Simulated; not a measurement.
# AsSi, a composed functional: a self-consistent calculation at fixed positions

Program: an electronic-structure code (development build), plane waves with its own PAW datasets. The cell is a known structure type with other elements put in, at an estimated volume. It was generated, and needn't be a real material.

## Input

Lengths are in Å, energies in eV and positions fractional. Keys for the starting density, mixing and convergence are left out.

```yaml
crystal:
  lattice:
    - [0.0, 3.686896, 0.0]
    - [3.686896, 0.0, 0.0]
    - [1.843448, 1.843448, -2.893941]
  atoms:
    - { symbol: As, position: [0.414, 0.414, 0.172] }
    - { symbol: Si, position: [0.0, 0.0, 0.0] }
kpoints:
  mp_grid: { grid: [6, 6, 6], shift: [0.0, 0.0, 0.5] }
magnetization:
  spin_polarized: false
scf:
  occupations: { method: fermi_dirac, width: 0.0137 }
  lower_state_search: "off"
hamiltonian:
  pseudopotentials: { kind: paw }
  xc: { exchange: slater, correlation: pbe }
basis:
  ecutwfc: 420
```

## Result

- Free energy: -5331.2470 eV per cell, -2665.6235 eV per atom (its zero depends on the PAW datasets)
- Energy extrapolated to zero smearing: -5331.2467 eV per cell
- Valence electrons: 19
- k-points at the start of the run: 28
- Spin: not polarised

Electrons near each atom are the smooth valence density's integral over a sphere (radii in Å: As 1.40, Si 1.40). The spheres may overlap, only waves up to 11 Å⁻¹ are summed, and the values aren't ionic charges.

| Atom | Electrons |
|---|---|
| As 1 | 14.09 |
| Si 2 | 3.14 |

Long-wave Fourier components of the smooth valence density, as the integral over the cell of the density times exp(-iG·r), in electrons:

| h k l | d, Å | Re | Im |
|---|---|---|---|
| 0 1 0 | 3.110 | -7.69 | -5.28 |
| 0 1 1 | 3.110 | -7.69 | 5.28 |
| 1 0 0 | 3.110 | -7.69 | -5.28 |
| 1 0 1 | 3.110 | -7.69 | 5.28 |
| 0 0 1 | 2.894 | 5.47 | -8.63 |
| 1 1 1 | 2.607 | 9.61 | 0.00 |
| 1 -1 0 | 2.607 | 9.61 | 0.00 |
| 1 1 0 | 1.937 | 3.20 | 6.06 |
| 1 1 2 | 1.937 | 3.20 | -6.06 |
| 1 -1 1 | 1.937 | 3.20 | -6.06 |
| 1 -1 -1 | 1.937 | 3.20 | 6.06 |
| 0 2 1 | 1.843 | 6.44 | 0.00 |
| 2 0 1 | 1.843 | 6.44 | 0.00 |
| 0 1 2 | 1.709 | 0.13 | 5.95 |

This state isn't known to be the ground state.
